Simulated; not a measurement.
# O4Ca2Nd2, PBE: a self-consistent calculation at fixed positions

Program: an electronic-structure code (development build), plane waves with its own PAW datasets. The cell is a known structure type with other elements put in, then strained and with its atoms displaced. It was generated, and needn't be a real material.

## Input

Lengths are in Å, energies in eV and positions fractional. Keys for the starting density, mixing and convergence are left out.

```yaml
crystal:
  lattice:
    - [3.396354, -0.014524, 0.028955]
    - [-1.710755, 2.957641, 0.010522]
    - [0.108186, 0.107857, 12.995598]
  atoms:
    - { symbol: O, position: [0.330567, 0.656836, 0.429921], spin: 0.0 }
    - { symbol: O, position: [0.666633, 0.337652, 0.927696], spin: 0.0 }
    - { symbol: O, position: [0.336835, 0.655142, 0.071375], spin: 0.0 }
    - { symbol: O, position: [0.673215, 0.329732, 0.569124], spin: 0.0 }
    - { symbol: Ca, position: [0.663956, 0.318779, 0.249547], spin: 0.0 }
    - { symbol: Ca, position: [0.333644, 0.673701, 0.749761], spin: 0.0 }
    - { symbol: Nd, position: [0.989761, 0.976747, 0.496786], spin: 3.0 }
    - { symbol: Nd, position: [0.007472, 0.008342, 0.000296], spin: -3.0 }
kpoints:
  mp_grid: { grid: [6, 6, 2], shift: [0.5, 0.5, 0.0] }
magnetization:
  spin_polarized: true
scf:
  occupations: { method: gaussian, width: 0.0497 }
hamiltonian:
  pseudopotentials: { kind: paw }
  xc: pbe
basis:
  ecutwfc: 420
```

## Result

- Free energy: -20572.1502 eV per cell, -2571.5188 eV per atom (its zero depends on the PAW datasets)
- Energy extrapolated to zero smearing: -20572.1441 eV per cell
- Valence electrons: 72
- k-points at the start of the run: 36
- Spin: collinear
- Total spin moment of the cell: about -0.1 μB

Electrons near each atom are the smooth valence density's integral over a sphere (radii in Å: O 0.95, Ca 1.40, Nd 1.40). The spheres may overlap, only waves up to 11 Å⁻¹ are summed, and the values aren't ionic charges. The spin moments are the program's own, from other spheres that don't overlap.

| Atom | Electrons | Spin moment, μB |
|---|---|---|
| O 1 | 5.78 | -0.06 |
| O 2 | 5.75 | 0.06 |
| O 3 | 5.76 | 0.04 |
| O 4 | 5.75 | -0.05 |
| Ca 5 | 8.47 | -0.20 |
| Ca 6 | 8.46 | 0.19 |
| Nd 7 | 12.23 | 2.57 |
| Nd 8 | 12.19 | -2.61 |

Long-wave Fourier components of the smooth valence density, as its integral over the cell times exp(-iG·r), in electrons:

| h k l | d, Å | Re | Im |
|---|---|---|---|
| 0 0 1 | 12.993 | -0.06 | -0.29 |
| 0 0 2 | 6.496 | 20.6 | 0.43 |
| 0 0 3 | 4.331 | -0.45 | -0.61 |
| 0 0 4 | 3.248 | 22.9 | 0.60 |
| 1 -1 0 | 2.954 | -1.51 | -0.02 |
| 0 1 0 | 2.950 | -1.30 | 0.19 |
| 1 0 0 | 2.932 | -1.35 | 0.17 |
| 0 1 1 | 2.887 | -3.31 | -1.34 |
| 1 -1 1 | 2.885 | -1.80 | 0.15 |
| 1 -1 -1 | 2.877 | 2.87 | 0.74 |
| 1 0 1 | 2.874 | 2.40 | -0.70 |
| 0 1 -1 | 2.866 | 3.03 | -0.99 |
| 1 0 -1 | 2.846 | -2.86 | -0.68 |
| 0 1 2 | 2.703 | 10.1 | 0.54 |

This state isn't known to be the ground state. An open f shell has many self-consistent states, and a run often ends in a higher one.
